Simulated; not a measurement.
# Rb2F6Ge, r2SCAN: a self-consistent calculation at fixed positions

Program: an electronic-structure code (development build), plane waves with its own PAW datasets. The cell is strained, with displaced atoms. It was generated, and needn't be a real material.

## Input

Lengths are in Å, energies in eV and positions fractional. Keys for the starting density, mixing and convergence are left out.

```yaml
crystal:
  lattice:
    - [5.753544, 0.0716, -0.005375]
    - [-2.814765, 5.028878, -0.003986]
    - [-0.004423, -0.006342, 4.690921]
  atoms:
    - { symbol: Rb, position: [0.337221, 0.671141, 0.697896] }
    - { symbol: Rb, position: [0.672939, 0.337102, 0.307947] }
    - { symbol: F, position: [0.1471, 0.860833, 0.213859] }
    - { symbol: F, position: [0.151938, 0.291576, 0.213623] }
    - { symbol: F, position: [0.709623, 0.853903, 0.209268] }
    - { symbol: F, position: [0.851744, 0.145759, 0.789483] }
    - { symbol: F, position: [0.286617, 0.143972, 0.785056] }
    - { symbol: F, position: [0.859331, 0.712078, 0.778319] }
    - { symbol: Ge, position: [0.995218, 0.988591, 0.998911] }
kpoints:
  mp_grid: { grid: [4, 4, 4], shift: [0.0, 0.0, 0.0] }
magnetization:
  spin_polarized: false
scf:
  occupations: { method: gaussian, width: 0.041 }
  lower_state_search: "off"
hamiltonian:
  pseudopotentials: { kind: paw }
  xc: r2scan
basis:
  ecutwfc: 500
```

## Result

- Free energy: -15726.7991 eV per cell, -1747.4221 eV per atom (its zero depends on the PAW datasets)
- Energy extrapolated to zero smearing: -15726.7991 eV per cell
- Valence electrons: 74
- k-points at the start of the run: 36
- Spin: not polarised

Electrons near each atom are the smooth valence density's integral over a sphere (radii in Å: Rb 1.40, F 0.96, Ge 1.40). The spheres may overlap, only waves up to 11 Å⁻¹ are summed, and the values aren't ionic charges.

| Atom | Electrons |
|---|---|
| Rb 1 | 7.46 |
| Rb 2 | 7.46 |
| F 3 | 6.84 |
| F 4 | 6.78 |
| F 5 | 6.81 |
| F 6 | 6.79 |
| F 7 | 6.80 |
| F 8 | 6.82 |
| Ge 9 | 15.96 |

Long-wave Fourier components of the smooth valence density, as its integral over the cell times exp(-iG·r), in electrons:

| h k l | d, Å | Re | Im |
|---|---|---|---|
| 0 1 0 | 5.064 | 18.0 | 0.85 |
| 1 0 0 | 5.056 | 17.8 | 0.23 |
| 1 -1 0 | 4.949 | 17.9 | -0.64 |
| 0 0 1 | 4.691 | 15.7 | 0.25 |
| 0 1 -1 | 3.446 | 15.7 | 0.31 |
| 1 0 -1 | 3.444 | 13.2 | -0.09 |
| 0 1 1 | 3.437 | 13.3 | 0.86 |
| 1 0 1 | 3.434 | 14.8 | 0.31 |
| 1 -1 -1 | 3.405 | 15.0 | 0.47 |
| 1 -1 1 | 3.404 | 13.2 | -0.11 |
| 1 1 0 | 2.943 | 8.24 | 0.57 |
| 1 -2 0 | 2.881 | 8.14 | -1.22 |
| 2 -1 0 | 2.876 | 8.05 | -1.49 |
| 0 2 0 | 2.532 | -8.14 | 1.66 |

This state isn't known to be the ground state.
